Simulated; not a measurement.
# PrAg2SnSi, PBE: a self-consistent calculation at fixed positions

Program: an electronic-structure code (development build), plane waves with its own PAW datasets. The cell is a crystal's, with a point defect. It was generated, and needn't be a real material.

## Input

Lengths are in Å, energies in eV and positions fractional. Keys for the starting density, mixing and convergence are left out.

```yaml
crystal:
  lattice:
    - [-0.014884, 4.403502, 0.03501]
    - [4.392983, -0.014884, -0.02454]
    - [2.219992, 2.150163, -5.674908]
  atoms:
    - { symbol: Pr, position: [0.007209, 0.005254, 0.999287] }
    - { symbol: Ag, position: [0.750388, 0.255513, 0.501109] }
    - { symbol: Ag, position: [0.239191, 0.756232, 0.507667] }
    - { symbol: Sn, position: [0.389894, 0.380088, 0.23645] }
    - { symbol: Si, position: [0.617584, 0.631635, 0.755639] }
kpoints:
  mp_grid: { grid: [4, 5, 3], shift: [0.0, 0.0, 0.5] }
magnetization:
  spin_polarized: false
scf:
  occupations: { method: fermi_dirac }
  lower_state_search: "off"
hamiltonian:
  pseudopotentials: { kind: paw }
  xc: pbe
basis:
  ecutwfc: 420
```

## Result

- Free energy: -28776.6998 eV per cell, -5755.3400 eV per atom (its zero depends on the PAW datasets)
- Energy extrapolated to zero smearing: -28776.4426 eV per cell
- Valence electrons: 69
- k-points at the start of the run: 31
- Spin: not polarised

Electrons near each atom are the smooth valence density's integral over a sphere (radii in Å: Pr 1.40, Ag 1.40, Sn 1.40, Si 1.40). The spheres may overlap, only waves up to 11 Å⁻¹ are summed, and the values aren't ionic charges.

| Atom | Electrons |
|---|---|
| Pr 1 | 10.34 |
| Ag 2 | 18.22 |
| Ag 3 | 18.21 |
| Sn 4 | 12.47 |
| Si 5 | 3.25 |

Long-wave Fourier components of the smooth valence density, as its integral over the cell times exp(-iG·r), in electrons:

| h k l | d, Å | Re | Im |
|---|---|---|---|
| 0 0 1 | 5.679 | -22.5 | -7.91 |
| 1 0 0 | 4.127 | -0.39 | -5.47 |
| 0 1 1 | 4.112 | -1.92 | 5.31 |
| 1 0 1 | 4.084 | -1.12 | 5.47 |
| 0 1 0 | 4.082 | -0.85 | -5.73 |
| 1 -1 0 | 3.120 | -10.5 | -2.30 |
| 1 1 1 | 3.099 | -10.6 | 0.02 |
| 1 0 -1 | 2.893 | 9.03 | -6.11 |
| 0 1 2 | 2.884 | 11.6 | 5.32 |
| 0 1 -1 | 2.853 | 11.1 | -5.68 |
| 1 0 2 | 2.849 | 10.7 | 5.07 |
| 0 0 2 | 2.840 | 20.6 | -2.51 |
| 1 -1 -1 | 2.757 | 29.5 | 8.88 |
| 1 1 0 | 2.724 | 29.1 | 6.17 |

This state isn't known to be the ground state.
